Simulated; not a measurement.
# SmBa2SbO6, PBE: a self-consistent calculation at fixed positions

Program: an electronic-structure code (development build), plane waves with its own PAW datasets. The cell is strained, with displaced atoms. It was generated, and needn't be a real material.

## Input

Lengths are in Å, energies in eV and positions fractional. Keys for the starting density, mixing and convergence are left out.

```yaml
crystal:
  lattice:
    - [-0.036212, 4.337076, 4.077724]
    - [4.280513, -0.125338, 4.16685]
    - [4.232072, 4.377761, -0.076897]
  atoms:
    - { symbol: Sm, position: [0.493078, 0.509753, 0.491981] }
    - { symbol: Ba, position: [0.251255, 0.2557, 0.252192] }
    - { symbol: Ba, position: [0.73913, 0.738434, 0.758593] }
    - { symbol: Sb, position: [0.000745, 0.006158, 0.980111] }
    - { symbol: O, position: [0.762946, 0.243806, 0.226127] }
    - { symbol: O, position: [0.211952, 0.773933, 0.257617] }
    - { symbol: O, position: [0.245238, 0.76089, 0.762596] }
    - { symbol: O, position: [0.769196, 0.23376, 0.769371] }
    - { symbol: O, position: [0.247987, 0.233615, 0.753771] }
    - { symbol: O, position: [0.776178, 0.763293, 0.236687] }
kpoints:
  mp_grid: { grid: [4, 4, 4], shift: [0.5, 0.5, 0.5] }
magnetization:
  spin_polarized: false
scf:
  occupations: { method: fermi_dirac }
  lower_state_search: "off"
hamiltonian:
  pseudopotentials: { kind: paw }
  xc: pbe
basis:
  ecutwfc: 420
```

## Result

- Free energy: -30038.5077 eV per cell, -3003.8508 eV per atom (its zero depends on the PAW datasets)
- Energy extrapolated to zero smearing: -30038.0879 eV per cell
- Valence electrons: 87
- k-points at the start of the run: 32
- Spin: not polarised

Electrons near each atom are the smooth valence density's integral over a sphere (radii in Å: Sm 1.40, Ba 1.40, Sb 1.40, O 0.95). The spheres may overlap, only waves up to 11 Å⁻¹ are summed, and the values aren't ionic charges.

| Atom | Electrons |
|---|---|
| Sm 1 | 13.96 |
| Ba 2 | 7.34 |
| Ba 3 | 7.35 |
| Sb 4 | 13.87 |
| O 5 | 5.67 |
| O 6 | 5.64 |
| O 7 | 5.72 |
| O 8 | 5.70 |
| O 9 | 5.73 |
| O 10 | 5.72 |

Long-wave Fourier components of the smooth valence density, as its integral over the cell times exp(-iG·r), in electrons:

| h k l | d, Å | Re | Im |
|---|---|---|---|
| 0 1 0 | 5.043 | 1.78 | 0.26 |
| 0 0 1 | 4.970 | 1.89 | 0.80 |
| 1 0 0 | 4.905 | 2.55 | -0.55 |
| 1 1 1 | 4.853 | 3.98 | 0.41 |
| 1 0 1 | 4.417 | 22.0 | 2.34 |
| 0 1 1 | 4.274 | 21.7 | 0.03 |
| 1 1 0 | 4.158 | 21.9 | -0.56 |
| 1 -1 0 | 3.102 | 16.2 | -0.10 |
| 0 1 -1 | 3.088 | 15.7 | -2.92 |
| 1 1 2 | 3.042 | 15.6 | 3.31 |
| 1 2 1 | 2.984 | 15.3 | 0.09 |
| 1 0 -1 | 2.977 | 15.0 | 2.04 |
| 2 1 1 | 2.971 | 15.4 | 2.26 |
| 1 -1 1 | 2.685 | -1.98 | 0.01 |

This state isn't known to be the ground state.
